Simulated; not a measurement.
# Cl2Sc2, a composed functional: a self-consistent calculation at fixed positions

Program: an electronic-structure code (development build), plane waves with its own PAW datasets. The cell is strained, with displaced atoms. It was generated, and needn't be a real material.

## Input

Lengths are in Å, energies in eV and positions fractional. Keys for the starting density, mixing and convergence are left out.

```yaml
crystal:
  lattice:
    - [3.464174, 0.03957, -0.027623]
    - [-1.697818, 2.963477, 0.049744]
    - [-1.791477, 1.081002, 8.759548]
  atoms:
    - { symbol: Cl, position: [0.386381, 0.580446, 0.171703] }
    - { symbol: Cl, position: [0.632149, 0.428728, 0.832314] }
    - { symbol: Sc, position: [0.212042, 0.78111, 0.637851] }
    - { symbol: Sc, position: [0.788087, 0.21825, 0.350481] }
kpoints:
  mp_grid: { grid: [6, 6, 2], shift: [0.5, 0.0, 0.5] }
magnetization:
  spin_polarized: false
scf:
  occupations: { method: fermi_dirac, width: 0.0177 }
  lower_state_search: "off"
hamiltonian:
  pseudopotentials: { kind: paw }
  xc: { exchange: b88, correlation: none }
basis:
  ecutwfc: 420
```

## Result

- Free energy: -6368.9276 eV per cell, -1592.2319 eV per atom (its zero depends on the PAW datasets)
- Energy extrapolated to zero smearing: -6368.9223 eV per cell
- Valence electrons: 36
- k-points at the start of the run: 36
- Spin: not polarised

Electrons near each atom are the smooth valence density's integral over a sphere (radii in Å: Cl 1.28, Sc 1.40). The spheres may overlap, only waves up to 11 Å⁻¹ are summed, and the values aren't ionic charges.

| Atom | Electrons |
|---|---|
| Cl 1 | 6.32 |
| Cl 2 | 6.27 |
| Sc 3 | 9.50 |
| Sc 4 | 9.58 |

Long-wave Fourier components of the smooth valence density, as its integral over the cell times exp(-iG·r), in electrons:

| h k l | d, Å | Re | Im |
|---|---|---|---|
| 0 0 1 | 8.731 | -6.31 | -0.53 |
| 0 0 2 | 4.365 | -8.87 | -0.08 |
| 1 0 0 | 3.005 | -2.02 | 0.31 |
| 1 -1 -1 | 2.955 | -1.75 | -0.05 |
| 0 1 0 | 2.955 | -3.68 | 0.17 |
| 1 0 -1 | 2.949 | -9.46 | 0.33 |
| 0 1 1 | 2.923 | -11.2 | -0.41 |
| 0 0 3 | 2.910 | 4.22 | 1.48 |
| 1 -1 0 | 2.876 | -8.90 | -0.03 |
| 1 0 1 | 2.744 | 1.28 | 0.67 |
| 1 -1 -2 | 2.728 | 1.23 | -0.51 |
| 0 1 -1 | 2.689 | 2.50 | -0.17 |
| 1 0 -2 | 2.622 | 15.4 | -0.93 |
| 0 1 2 | 2.619 | 15.0 | 0.51 |

This state isn't known to be the ground state.
